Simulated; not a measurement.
# TiCl2O2, PBE: a self-consistent calculation at fixed positions

Program: an electronic-structure code (development build), plane waves with its own PAW datasets. The cell is a crystal's, with a point defect. It was generated, and needn't be a real material.

## Input

Lengths are in Å, energies in eV and positions fractional. Keys for the starting density, mixing and convergence are left out.

```yaml
crystal:
  lattice:
    - [3.8472, -0.001732, -0.006404]
    - [-0.001545, 3.418582, -0.003664]
    - [-0.013568, -0.008705, 8.095024]
  atoms:
    - { symbol: Ti, position: [0.013182, 0.544832, 0.128201] }
    - { symbol: Cl, position: [0.003969, 0.961422, 0.317346] }
    - { symbol: Cl, position: [0.501674, 0.513705, 0.685121] }
    - { symbol: O, position: [0.013111, 0.985585, 0.95439] }
    - { symbol: O, position: [0.491171, 0.490062, 0.067276] }
kpoints:
  mp_grid: { grid: [5, 5, 3], shift: [0.5, 0.5, 0.0] }
magnetization:
  spin_polarized: false
scf:
  occupations: { method: fermi_dirac }
  lower_state_search: "off"
hamiltonian:
  pseudopotentials: { kind: paw }
  xc: pbe
basis:
  ecutwfc: 420
```

## Result

- Free energy: -5793.1609 eV per cell, -1158.6322 eV per atom (its zero depends on the PAW datasets)
- Energy extrapolated to zero smearing: -5793.0385 eV per cell
- Valence electrons: 38
- k-points at the start of the run: 38
- Spin: not polarised

Electrons near each atom are the smooth valence density's integral over a sphere (radii in Å: Ti 1.40, Cl 1.28, O 0.95). The spheres may overlap, only waves up to 11 Å⁻¹ are summed, and the values aren't ionic charges.

| Atom | Electrons |
|---|---|
| Ti 1 | 11.38 |
| Cl 2 | 6.35 |
| Cl 3 | 5.83 |
| O 4 | 5.33 |
| O 5 | 5.52 |

Long-wave Fourier components of the smooth valence density, as its integral over the cell times exp(-iG·r), in electrons:

| h k l | d, Å | Re | Im |
|---|---|---|---|
| 0 0 1 | 8.095 | 13.3 | -8.43 |
| 0 0 2 | 4.048 | 0.92 | -9.64 |
| 1 0 0 | 3.847 | 8.35 | -1.47 |
| 1 0 -1 | 3.479 | 6.18 | 8.81 |
| 1 0 1 | 3.470 | 4.94 | -10.9 |
| 0 1 0 | 3.419 | -7.61 | 3.72 |
| 0 1 -1 | 3.152 | -6.63 | -0.50 |
| 0 1 1 | 3.147 | -2.92 | 2.66 |
| 1 0 -2 | 2.793 | 0.80 | -3.51 |
| 1 0 2 | 2.784 | -0.17 | 2.71 |
| 0 0 3 | 2.698 | 4.28 | -5.22 |
| 0 1 -2 | 2.614 | -0.20 | -15.8 |
| 0 1 2 | 2.609 | 1.96 | 14.6 |
| 1 -1 0 | 2.557 | 6.80 | -2.49 |

This state isn't known to be the ground state.
